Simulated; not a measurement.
# N2Ca3B, a composed functional: a self-consistent calculation at fixed positions

Program: an electronic-structure code (development build), plane waves with its own PAW datasets. The cell is a crystal's, with a point defect. It was generated, and needn't be a real material.

## Input

Lengths are in Å, energies in eV and positions fractional. Keys for the starting density, mixing and convergence are left out.

```yaml
crystal:
  lattice:
    - [3.481561, 0.046455, -0.007565]
    - [0.046455, 3.547861, 0.027418]
    - [-0.017506, 0.063448, 8.319328]
  atoms:
    - { symbol: "N", position: [0.990097, 0.979654, 0.668833] }
    - { symbol: Ca, position: [0.482994, 0.498419, 0.282496] }
    - { symbol: Ca, position: [0.497995, 0.495118, 0.717573] }
    - { symbol: "N", position: [0.502381, 0.490114, 0.996461] }
    - { symbol: Ca, position: [0.994913, 0.010876, 0.007821] }
    - { symbol: B, position: [0.984643, 0.993048, 0.502552] }
kpoints:
  mp_grid: { grid: [3, 3, 1], shift: [0, 0, 0] }
magnetization:
  spin_polarized: false
scf:
  occupations: { method: fermi_dirac }
hamiltonian:
  pseudopotentials: { kind: paw }
  xc:
    exchange: pbe
    correlation: pbe
    exx: { coeff: 0.329, omega: 0.113 }
total_charge: 1
basis:
  ecutwfc: 420
```

## Result

The hybrid ran on the mesh above. Its free energy and density were then corrected to a 5×5×2 mesh, by adding the change that a PBE run showed between the two meshes.

- Free energy: -6388.8665 eV per cell, -1064.8111 eV per atom (its zero depends on the PAW datasets)
- Valence electrons: 42
- k-points at the start of the run: 5
- Spin: not polarised

Electrons near each atom are the smooth valence density's integral over a sphere (radii in Å: N 1.02, Ca 1.40, B 1.15). The spheres may overlap, only waves up to 11 Å⁻¹ are summed, and the values aren't ionic charges.

| Atom | Electrons |
|---|---|
| N 1 | 4.98 |
| Ca 2 | 8.38 |
| Ca 3 | 8.50 |
| N 4 | 4.71 |
| Ca 5 | 8.51 |
| B 6 | 3.16 |

Long-wave Fourier components of the smooth valence density, as its integral over the cell times exp(-iG·r), in electrons:

| h k l | d, Å | Re | Im |
|---|---|---|---|
| 0 0 1 | 8.319 | 5.39 | 4.02 |
| 0 0 2 | 4.159 | -1.52 | -4.21 |
| 0 1 0 | 3.547 | -4.85 | -0.38 |
| 1 0 0 | 3.481 | -4.76 | -0.07 |
| 0 1 1 | 3.281 | 0.91 | 1.91 |
| 0 1 -1 | 3.244 | 1.56 | -3.68 |
| 1 0 -1 | 3.216 | 1.97 | -2.62 |
| 1 0 1 | 3.206 | 0.52 | 2.89 |
| 0 0 3 | 2.773 | 17.0 | -0.88 |
| 0 1 2 | 2.720 | 11.1 | -3.74 |
| 0 1 -2 | 2.678 | 10.5 | 2.66 |
| 1 0 -2 | 2.675 | 10.3 | 3.93 |
| 1 0 2 | 2.663 | 11.0 | -2.41 |
| 1 1 0 | 2.518 | 21.1 | 1.44 |

This state isn't known to be the ground state.
